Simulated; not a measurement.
# Br6TeRb2, PBE: a self-consistent calculation at fixed positions

Program: an electronic-structure code (development build), plane waves with its own PAW datasets. The cell is a known structure type with other elements put in, at an estimated volume. It was generated, and needn't be a real material.

## Input

Lengths are in Å, energies in eV and positions fractional. Keys for the starting density, mixing and convergence are left out.

```yaml
crystal:
  lattice:
    - [0.0, 5.33123, 5.33123]
    - [5.33123, 0.0, 5.33123]
    - [5.33123, 5.33123, 0.0]
  atoms:
    - { symbol: Br, position: [0.7514, 0.2486, 0.2486] }
    - { symbol: Br, position: [0.2486, 0.7514, 0.2486] }
    - { symbol: Br, position: [0.2486, 0.7514, 0.7514] }
    - { symbol: Br, position: [0.7514, 0.2486, 0.7514] }
    - { symbol: Br, position: [0.2486, 0.2486, 0.7514] }
    - { symbol: Br, position: [0.7514, 0.7514, 0.2486] }
    - { symbol: Te, position: [0.0, 0.0, 0.0] }
    - { symbol: Rb, position: [0.25, 0.25, 0.25] }
    - { symbol: Rb, position: [0.75, 0.75, 0.75] }
kpoints:
  mp_grid: { grid: [3, 3, 3], shift: [0.0, 0.0, 0.0] }
magnetization:
  spin_polarized: false
scf:
  occupations: { method: fermi_dirac }
  lower_state_search: "off"
hamiltonian:
  pseudopotentials: { kind: paw }
  xc: pbe
basis:
  ecutwfc: 420
```

## Result

- Free energy: -30222.9909 eV per cell, -3358.1101 eV per atom (its zero depends on the PAW datasets)
- Energy extrapolated to zero smearing: -30222.9909 eV per cell
- Valence electrons: 76
- k-points at the start of the run: 4
- Spin: not polarised

Electrons near each atom are the smooth valence density's integral over a sphere (radii in Å: Br 1.40, Te 1.40, Rb 1.40). The spheres may overlap, only waves up to 11 Å⁻¹ are summed, and the values aren't ionic charges.

| Atom | Electrons |
|---|---|
| Br 1 | 6.08 |
| Br 2 | 6.08 |
| Br 3 | 6.08 |
| Br 4 | 6.08 |
| Br 5 | 6.08 |
| Br 6 | 6.08 |
| Te 7 | 13.93 |
| Rb 8 | 7.43 |
| Rb 9 | 7.43 |

Long-wave Fourier components of the smooth valence density, as its integral over the cell times exp(-iG·r), in electrons:

| h k l | d, Å | Re | Im |
|---|---|---|---|
| 0 0 1 | 6.156 | 13.9 | 0.00 |
| 0 1 0 | 6.156 | 13.9 | 0.00 |
| 1 0 0 | 6.156 | 13.9 | 0.00 |
| 1 1 1 | 6.156 | 13.9 | 0.00 |
| 0 1 1 | 5.331 | 10.2 | 0.00 |
| 1 0 1 | 5.331 | 10.2 | 0.00 |
| 1 1 0 | 5.331 | 10.2 | 0.00 |
| 1 2 1 | 3.770 | 13.3 | 0.00 |
| 2 1 1 | 3.770 | 13.3 | 0.00 |
| 0 1 -1 | 3.770 | 13.3 | 0.00 |
| 1 0 -1 | 3.770 | 13.3 | 0.00 |
| 1 1 2 | 3.770 | 13.3 | 0.00 |
| 1 -1 0 | 3.770 | 13.3 | 0.00 |
| 1 2 2 | 3.215 | 9.70 | 0.00 |

This state isn't known to be the ground state.
